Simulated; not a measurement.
# Ge2N2Br2, a composed functional: a self-consistent calculation at fixed positions

Program: an electronic-structure code (development build), plane waves with its own PAW datasets. The cell is a known structure type with other elements put in, at an estimated volume, with no exact symmetry. It was generated, and needn't be a real material.

## Input

Lengths are in Å, energies in eV and positions fractional. Keys for the starting density, mixing and convergence are left out.

```yaml
crystal:
  lattice:
    - [4.15405132, 0.25081978, -0.01373776]
    - [0.21821814, 3.50225227, 0.0601429]
    - [-0.02904127, 0.14613284, 8.749574]
  atoms:
    - { symbol: Ge, position: [0.027984, 0.421895, 0.114785] }
    - { symbol: Ge, position: [0.466828, 0.061677, 0.9164] }
    - { symbol: "N", position: [0.023177, 0.02624, 0.940551] }
    - { symbol: "N", position: [0.479769, 0.497757, 0.015552] }
    - { symbol: Br, position: [0.086257, 0.064564, 0.328521] }
    - { symbol: Br, position: [0.496545, 0.495054, 0.688509] }
kpoints:
  mp_grid: { grid: [4, 5, 2], shift: [0.5, 0.5, 0.0] }
magnetization:
  spin_polarized: false
scf:
  occupations: { method: fermi_dirac, width: 0.1323 }
  lower_state_search: "off"
hamiltonian:
  pseudopotentials: { kind: paw }
  xc: { exchange: r2scan, correlation: pbe }
basis:
  ecutwfc: 500
```

## Result

- Free energy: -14956.7490 eV per cell, -2492.7915 eV per atom (its zero depends on the PAW datasets)
- Energy extrapolated to zero smearing: -14956.7253 eV per cell
- Valence electrons: 52
- k-points at the start of the run: 20
- Spin: not polarised

Electrons near each atom are the smooth valence density's integral over a sphere (radii in Å: Ge 1.40, N 1.02, Br 1.40). The spheres may overlap, only waves up to 11 Å⁻¹ are summed, and the values aren't ionic charges.

| Atom | Electrons |
|---|---|
| Ge 1 | 12.97 |
| Ge 2 | 13.57 |
| N 3 | 4.79 |
| N 4 | 4.91 |
| Br 5 | 6.18 |
| Br 6 | 6.12 |

Long-wave Fourier components of the smooth valence density, as its integral over the cell times exp(-iG·r), in electrons:

| h k l | d, Å | Re | Im |
|---|---|---|---|
| 0 0 1 | 8.745 | 25.1 | -0.39 |
| 0 0 2 | 4.373 | 8.39 | 1.17 |
| 1 0 0 | 4.130 | -0.49 | -7.65 |
| 1 0 -1 | 3.749 | 0.27 | 13.4 |
| 1 0 1 | 3.721 | -3.05 | -20.1 |
| 0 1 0 | 3.481 | -0.04 | -11.0 |
| 0 1 1 | 3.273 | -1.16 | -0.40 |
| 0 1 -1 | 3.197 | 2.92 | -13.0 |
| 1 0 -2 | 3.017 | -5.04 | 9.33 |
| 1 0 2 | 2.988 | -2.12 | -11.6 |
| 0 0 3 | 2.915 | 4.63 | 2.77 |
| 1 1 0 | 2.839 | -7.35 | -3.70 |
| 0 1 2 | 2.771 | 2.64 | 19.5 |
| 1 1 1 | 2.717 | -13.7 | 2.59 |

This state isn't known to be the ground state.
